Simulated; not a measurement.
# Al11Mn4, r2SCAN: a self-consistent calculation at fixed positions

Program: an electronic-structure code (development build), plane waves with its own PAW datasets. The cell is a slab in vacuum. It was generated, and needn't be a real material.

## Input

Lengths are in Å, energies in eV and positions fractional. Keys for the starting density, mixing and convergence are left out.

```yaml
crystal:
  lattice:
    - [9.049586, 0.0, 0.0]
    - [-1.522741, -4.964581, 0.0]
    - [0.0, 0.0, 21.53256564]
  atoms:
    - { symbol: Al, position: [0.341864, 0.630985, 0.42907702] }
    - { symbol: Al, position: [0.623507, 0.168763, 0.59345437] }
    - { symbol: Al, position: [0.002319, 0.938508, 0.39475092] }
    - { symbol: Al, position: [0.120719, 0.763418, 0.49817733] }
    - { symbol: Al, position: [0.888918, 0.996355, 0.50883428] }
    - { symbol: Mn, position: [0.399863, 0.765113, 0.55730161] }
    - { symbol: Mn, position: [0.620433, 0.077735, 0.46405135] }
    - { symbol: Al, position: [0.315539, 0.131473, 0.40421747] }
    - { symbol: Al, position: [0.70508, 0.642554, 0.60524909] }
    - { symbol: Al, position: [0.151197, 0.329901, 0.58403167] }
    - { symbol: Al, position: [0.885662, 0.416627, 0.41687647] }
    - { symbol: Mn, position: [0.114882, 0.257841, 0.4561906] }
    - { symbol: Mn, position: [0.855656, 0.478003, 0.54866267] }
    - { symbol: Al, position: [0.391155, 0.193592, 0.52309589] }
    - { symbol: Al, position: [0.639615, 0.596546, 0.49148625] }
kpoints:
  mp_grid: { grid: [2, 4, 1], shift: [0.0, 0.0, 0.0] }
magnetization:
  spin_polarized: false
scf:
  occupations: { method: fermi_dirac }
  lower_state_search: "off"
hamiltonian:
  pseudopotentials: { kind: paw }
  xc: r2scan
efield:
  axis: 3
  dipole_correction: true
basis:
  ecutwfc: 500
```

## Result

- Free energy: -21547.3121 eV per cell, -1436.4875 eV per atom (its zero depends on the PAW datasets)
- Energy extrapolated to zero smearing: -21547.0320 eV per cell
- Valence electrons: 93
- k-points at the start of the run: 6
- Spin: not polarised

Electrons near each atom are the smooth valence density's integral over a sphere (radii in Å: Al 1.40, Mn 1.40). The spheres may overlap, only waves up to 11 Å⁻¹ are summed, and the values aren't ionic charges.

| Atom | Electrons |
|---|---|
| Al 1 | 2.02 |
| Al 2 | 2.16 |
| Al 3 | 2.28 |
| Al 4 | 2.12 |
| Al 5 | 2.22 |
| Mn 6 | 14.29 |
| Mn 7 | 14.25 |
| Al 8 | 2.09 |
| Al 9 | 2.27 |
| Al 10 | 1.75 |
| Al 11 | 1.94 |
| Mn 12 | 14.97 |
| Mn 13 | 14.62 |
| Al 14 | 2.25 |
| Al 15 | 2.20 |

Long-wave Fourier components of the smooth valence density, as the integral over the cell of the density times exp(-iG·r), in electrons:

| h k l | d, Å | Re | Im |
|---|---|---|---|
| 0 0 1 | 21.533 | -85.6 | 1.47 |
| 0 0 2 | 10.766 | 66.4 | -2.60 |
| 1 0 0 | 8.652 | -1.22 | 2.82 |
| 1 0 1 | 8.028 | -1.99 | -6.83 |
| 1 0 -1 | 8.028 | 4.45 | 1.17 |
| 0 0 3 | 7.178 | -42.2 | 3.04 |
| 1 0 2 | 6.744 | 3.92 | 9.37 |
| 1 0 -2 | 6.744 | -6.30 | -3.54 |
| 1 0 3 | 5.524 | -4.30 | -9.94 |
| 1 0 -3 | 5.524 | 6.15 | 3.52 |
| 0 0 4 | 5.383 | 19.6 | -2.51 |
| 1 -1 0 | 4.983 | -19.3 | 11.5 |
| 0 1 0 | 4.965 | -0.84 | -8.60 |
| 1 -1 1 | 4.854 | 20.7 | -16.2 |

This state isn't known to be the ground state. Spin polarisation was switched off, and a magnetic state may lie much lower.
